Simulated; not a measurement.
# Hf2O2Hg, r2SCAN: a self-consistent calculation at fixed positions

Program: an electronic-structure code (development build), plane waves with its own PAW datasets. The cell is a known structure type with other elements put in, then strained and with its atoms displaced. It was generated, and needn't be a real material.

## Input

Lengths are in Å, energies in eV and positions fractional. Keys for the starting density, mixing and convergence are left out.

```yaml
crystal:
  lattice:
    - [0.080729, 3.49694, 0.068155]
    - [3.318092, 0.080729, 0.010383]
    - [1.679191, 1.656112, -6.477659]
  atoms:
    - { symbol: Hf, position: [0.338747, 0.312567, 0.345368] }
    - { symbol: Hf, position: [0.674824, 0.666437, 0.658197] }
    - { symbol: O, position: [0.15088, 0.150293, 0.714398] }
    - { symbol: O, position: [0.86748, 0.864901, 0.291435] }
    - { symbol: Hg, position: [0.017927, 0.996328, 0.002155] }
kpoints:
  mp_grid: { grid: [5, 6, 3], shift: [0.5, 0.5, 0.5] }
magnetization:
  spin_polarized: false
scf:
  occupations: { method: fermi_dirac, width: 0.0244 }
  lower_state_search: "off"
hamiltonian:
  pseudopotentials: { kind: paw }
  xc: r2scan
basis:
  ecutwfc: 500
```

## Result

- Free energy: -46428.7707 eV per cell, -9285.7541 eV per atom (its zero depends on the PAW datasets)
- Energy extrapolated to zero smearing: -46428.7689 eV per cell
- Valence electrons: 84
- k-points at the start of the run: 45
- Spin: not polarised

Electrons near each atom are the smooth valence density's integral over a sphere (radii in Å: Hf 1.40, O 0.95, Hg 1.40). The spheres may overlap, only waves up to 11 Å⁻¹ are summed, and the values aren't ionic charges.

| Atom | Electrons |
|---|---|
| Hf 1 | 23.92 |
| Hf 2 | 23.92 |
| O 3 | 5.81 |
| O 4 | 5.80 |
| Hg 5 | 19.29 |

Long-wave Fourier components of the smooth valence density, as its integral over the cell times exp(-iG·r), in electrons:

| h k l | d, Å | Re | Im |
|---|---|---|---|
| 0 0 1 | 6.513 | -10.9 | 0.10 |
| 1 0 0 | 3.407 | 1.00 | -1.10 |
| 1 0 1 | 3.340 | 2.33 | -1.24 |
| 0 0 2 | 3.256 | -8.37 | 0.23 |
| 0 1 0 | 3.217 | 2.83 | -1.03 |
| 0 1 1 | 3.209 | 0.60 | -1.23 |
| 1 0 -1 | 2.775 | 36.9 | -1.89 |
| 1 0 2 | 2.670 | 35.2 | -2.92 |
| 0 1 -1 | 2.641 | 35.0 | 3.07 |
| 0 1 2 | 2.629 | 35.1 | 1.98 |
| 1 1 1 | 2.463 | 47.7 | -1.62 |
| 1 -1 0 | 2.349 | 45.3 | -4.47 |
| 1 1 0 | 2.328 | -7.84 | -1.08 |
| 1 1 2 | 2.280 | -7.70 | -0.86 |

This state isn't known to be the ground state.
